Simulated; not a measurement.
# Cl2SiSn, r2SCAN: a self-consistent calculation at fixed positions

Program: an electronic-structure code (development build), plane waves with its own PAW datasets. The cell is a known structure type with other elements put in, then strained and with its atoms displaced. It was generated, and needn't be a real material.

## Input

Lengths are in Å, energies in eV and positions fractional. Keys for the starting density, mixing and convergence are left out.

```yaml
crystal:
  lattice:
    - [-0.060736, 3.504945, 3.540535]
    - [3.395325, -0.018407, 3.498206]
    - [3.38127, 3.448561, -0.004352]
  atoms:
    - { symbol: Cl, position: [0.322076, 0.199039, 0.185625] }
    - { symbol: Cl, position: [0.665039, 0.829131, 0.798318] }
    - { symbol: Si, position: [0.42874, 0.526616, 0.562903] }
    - { symbol: Sn, position: [0.051825, 0.962353, 0.021117] }
kpoints:
  mp_grid: { grid: [5, 5, 5], shift: [0.5, 0.5, 0.5] }
magnetization:
  spin_polarized: false
scf:
  occupations: { method: fermi_dirac }
  lower_state_search: "off"
hamiltonian:
  pseudopotentials: { kind: paw }
  xc: r2scan
basis:
  ecutwfc: 500
```

## Result

- Free energy: -8843.2266 eV per cell, -2210.8067 eV per atom (its zero depends on the PAW datasets)
- Energy extrapolated to zero smearing: -8843.1804 eV per cell
- Valence electrons: 32
- k-points at the start of the run: 63
- Spin: not polarised

Electrons near each atom are the smooth valence density's integral over a sphere (radii in Å: Cl 1.28, Si 1.40, Sn 1.40). The spheres may overlap, only waves up to 11 Å⁻¹ are summed, and the values aren't ionic charges.

| Atom | Electrons |
|---|---|
| Cl 1 | 6.29 |
| Cl 2 | 6.30 |
| Si 3 | 2.78 |
| Sn 4 | 12.08 |

Long-wave Fourier components of the smooth valence density, as its integral over the cell times exp(-iG·r), in electrons:

| h k l | d, Å | Re | Im |
|---|---|---|---|
| 1 0 0 | 4.074 | 3.32 | -4.16 |
| 0 1 0 | 4.009 | 11.5 | 2.32 |
| 0 0 1 | 3.986 | 11.3 | -0.44 |
| 1 1 1 | 3.979 | 5.39 | -1.98 |
| 1 1 0 | 3.521 | 2.06 | -0.02 |
| 1 0 1 | 3.485 | 1.25 | -4.67 |
| 0 1 1 | 3.418 | 4.12 | 0.46 |
| 2 1 1 | 2.490 | 11.2 | -3.16 |
| 1 0 -1 | 2.469 | 10.2 | -0.97 |
| 1 -1 0 | 2.467 | 9.08 | -2.89 |
| 0 1 -1 | 2.464 | 11.8 | 1.79 |
| 1 2 1 | 2.436 | 10.8 | -0.32 |
| 1 1 2 | 2.414 | 10.3 | -2.20 |
| 2 1 0 | 2.134 | 7.07 | -2.39 |

This state isn't known to be the ground state.
